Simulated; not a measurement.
# Ca4Ni4Ge12H4Tm4Ir4, LDA: a self-consistent calculation at fixed positions

Program: an electronic-structure code (development build), plane waves with its own PAW datasets. The cell is a stack of two films. It was generated, and needn't be a real material.

## Input

Lengths are in Å, energies in eV and positions fractional. Keys for the starting density, mixing and convergence are left out.

```yaml
crystal:
  lattice:
    - [8.435667, -0.187556, -0.127916]
    - [0.551827, -3.807409, 0.149233]
    - [-0.241306, -0.623031, 15.509331]
  atoms:
    - { symbol: Ca, position: [0.841315, 0.048885, 0.065324] }
    - { symbol: Ca, position: [0.842459, 0.05748, 0.278846] }
    - { symbol: Ca, position: [0.542904, 0.560982, 0.167123] }
    - { symbol: Ca, position: [0.554238, 0.530921, 0.394911] }
    - { symbol: Ni, position: [0.194839, 0.047306, 0.16499] }
    - { symbol: Ni, position: [0.186876, 0.049541, 0.400195] }
    - { symbol: Ni, position: [0.193356, 0.550487, 0.058834] }
    - { symbol: Ni, position: [0.186792, 0.531871, 0.272293] }
    - { symbol: Ge, position: [0.347694, 0.031884, 0.062652] }
    - { symbol: Ge, position: [0.3457, 0.023914, 0.281232] }
    - { symbol: Ge, position: [0.031345, 0.56448, 0.179757] }
    - { symbol: Ge, position: [0.04373, 0.557856, 0.392954] }
    - { symbol: H, position: [0.696848, 0.033098, 0.172164] }
    - { symbol: H, position: [0.70143, 0.049544, 0.398251] }
    - { symbol: H, position: [0.686336, 0.540224, 0.046682] }
    - { symbol: H, position: [0.689587, 0.532273, 0.27945] }
    - { symbol: Tm, position: [0.583445, 0.655096, 0.582208] }
    - { symbol: Tm, position: [0.685987, 0.131644, 0.887444] }
    - { symbol: Tm, position: [0.251731, 0.325322, 0.865568] }
    - { symbol: Tm, position: [0.01436, 0.480179, 0.600382] }
    - { symbol: Ge, position: [0.903525, 0.519433, 0.916336] }
    - { symbol: Ge, position: [0.748033, 0.58661, 0.752189] }
    - { symbol: Ge, position: [0.36339, 0.332315, 0.554988] }
    - { symbol: Ge, position: [0.48155, 0.184566, 0.724178] }
    - { symbol: Ge, position: [0.251858, 0.828737, 0.695863] }
    - { symbol: Ge, position: [0.00718, 5.6e-05, 0.768916] }
    - { symbol: Ge, position: [0.795659, 0.065025, 0.525201] }
    - { symbol: Ge, position: [0.486479, 0.702343, 0.94975] }
    - { symbol: Ir, position: [0.253083, 0.867022, 0.53547] }
    - { symbol: Ir, position: [0.47638, 0.739509, 0.790017] }
    - { symbol: Ir, position: [0.031142, 0.958088, 0.937286] }
    - { symbol: Ir, position: [0.79435, 0.050021, 0.684188] }
kpoints:
  mp_grid: { grid: [2, 5, 2], shift: [0.0, 0.0, 0.5] }
magnetization:
  spin_polarized: false
scf:
  occupations: { method: fermi_dirac }
  lower_state_search: "off"
hamiltonian:
  pseudopotentials: { kind: paw }
  xc: lda
basis:
  ecutwfc: 420
```

## Result

- Free energy: -178220.3872 eV per cell, -5569.3871 eV per atom (its zero depends on the PAW datasets)
- Energy extrapolated to zero smearing: -178219.6101 eV per cell
- Valence electrons: 444
- k-points at the start of the run: 10
- Spin: not polarised

Electrons near each atom are the smooth valence density's integral over a sphere (radii in Å: Ca 1.40, Ni 1.38, Ge 1.40, H 0.66, Tm 1.40, Ir 1.40). The spheres may overlap, only waves up to 11 Å⁻¹ are summed, and the values aren't ionic charges.

| Atom | Electrons |
|---|---|
| Ca 1 | 8.81 |
| Ca 2 | 8.65 |
| Ca 3 | 8.65 |
| Ca 4 | 8.60 |
| Ni 5 | 18.45 |
| Ni 6 | 18.31 |
| Ni 7 | 17.96 |
| Ni 8 | 18.62 |
| Ge 9 | 13.55 |
| Ge 10 | 13.48 |
| Ge 11 | 13.95 |
| Ge 12 | 13.26 |
| H 13 | 0.68 |
| H 14 | 0.63 |
| H 15 | 0.62 |
| H 16 | 0.68 |
| Tm 17 | 21.32 |
| Tm 18 | 21.33 |
| Tm 19 | 21.09 |
| Tm 20 | 21.07 |
| Ge 21 | 13.90 |
| Ge 22 | 14.08 |
| Ge 23 | 14.17 |
| Ge 24 | 14.47 |
| Ge 25 | 13.47 |
| Ge 26 | 13.56 |
| Ge 27 | 13.11 |
| Ge 28 | 13.20 |
| Ir 29 | 16.74 |
| Ir 30 | 17.02 |
| Ir 31 | 16.50 |
| Ir 32 | 16.81 |

Long-wave Fourier components of the smooth valence density, as its integral over the cell times exp(-iG·r), in electrons:

| h k l | d, Å | Re | Im |
|---|---|---|---|
| 0 0 1 | 15.464 | 2.97 | 49.3 |
| 1 0 0 | 8.316 | 17.7 | -59.8 |
| 0 0 2 | 7.732 | -9.50 | -7.97 |
| 1 0 -1 | 7.459 | 59.9 | 24.9 |
| 1 0 1 | 7.196 | -51.1 | -32.3 |
| 1 0 -2 | 5.788 | 8.47 | -2.45 |
| 1 0 2 | 5.545 | -3.35 | 1.80 |
| 0 0 3 | 5.155 | -11.8 | 38.0 |
| 1 0 -3 | 4.468 | 21.3 | 1.86 |
| 1 0 3 | 4.299 | -3.22 | 9.70 |
| 2 0 0 | 4.158 | -29.6 | -22.9 |
| 2 0 -1 | 4.059 | 21.0 | -12.4 |
| 2 0 1 | 3.973 | -25.0 | 25.0 |
| 0 0 4 | 3.866 | -19.3 | -12.8 |

This state isn't known to be the ground state.
